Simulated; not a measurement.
# Eu2CeRb, LDA with spin-orbit coupling: a self-consistent calculation at fixed positions

Program: an electronic-structure code (development build), plane waves with its own PAW datasets. The cell is a known structure type with other elements put in, at an estimated volume. It was generated, and needn't be a real material.

## Input

Lengths are in Å, energies in eV and positions fractional. Keys for the starting density, mixing and convergence are left out.

```yaml
crystal:
  lattice:
    - [2.292261, 3.970309, 0.0]
    - [-2.292261, 3.970309, 0.0]
    - [-2.292261, 1.323433, 8.239799]
  atoms:
    - { symbol: Eu, position: [0.2345, 0.531, 0.7035] }
    - { symbol: Eu, position: [0.7655, 0.469, 0.2965] }
    - { symbol: Ce, position: [0.5, 0.0, 0.5] }
    - { symbol: Rb, position: [0.0, 0.0, 0.0] }
kpoints:
  mp_grid: { grid: [5, 5, 3], shift: [0.0, 0.5, 0.5] }
magnetization:
  noncollinear: true
  spin_orbit: true
scf:
  occupations: { method: cold, width: 0.0169 }
hamiltonian:
  pseudopotentials: { kind: paw_fr }
  xc: lda
basis:
  ecutwfc: 420
```

## Result

- Free energy: -26710.2935 eV per cell, -6677.5734 eV per atom (its zero depends on the PAW datasets)
- Energy extrapolated to zero smearing: -26710.2928 eV per cell
- Valence electrons: 55
- k-points at the start of the run: 24
- Spin: spinor wavefunctions, with every site's spin moment under 0.01 μB

Electrons near each atom are the smooth valence density's integral over a sphere (radii in Å: Eu 1.40, Ce 1.40, Rb 1.40). The spheres may overlap, only waves up to 11 Å⁻¹ are summed, and the values aren't ionic charges.

| Atom | Electrons |
|---|---|
| Eu 1 | 14.84 |
| Eu 2 | 14.84 |
| Ce 3 | 9.56 |
| Rb 4 | 7.49 |

Long-wave Fourier components of the smooth valence density, as its integral over the cell times exp(-iG·r), in electrons:

| h k l | d, Å | Re | Im |
|---|---|---|---|
| 0 0 1 | 8.240 | -11.6 | 0.00 |
| 0 0 2 | 4.120 | -7.50 | 0.00 |
| 0 1 1 | 3.920 | 1.14 | 0.00 |
| 1 1 0 | 3.920 | 1.14 | 0.00 |
| 1 0 0 | 3.920 | 1.14 | 0.00 |
| 1 1 1 | 3.780 | -10.8 | 0.00 |
| 0 1 0 | 3.780 | -10.8 | 0.00 |
| 1 0 -1 | 3.780 | -10.8 | 0.00 |
| 0 1 2 | 3.340 | 29.2 | 0.00 |
| 1 1 -1 | 3.340 | 29.2 | 0.00 |
| 1 0 1 | 3.340 | 29.2 | 0.00 |
| 0 1 -1 | 3.096 | 8.89 | 0.00 |
| 1 0 -2 | 3.096 | 8.89 | 0.00 |
| 1 1 2 | 3.096 | 8.89 | 0.00 |

This state isn't known to be the ground state. An open f shell has many self-consistent states, and a run often ends in a higher one.
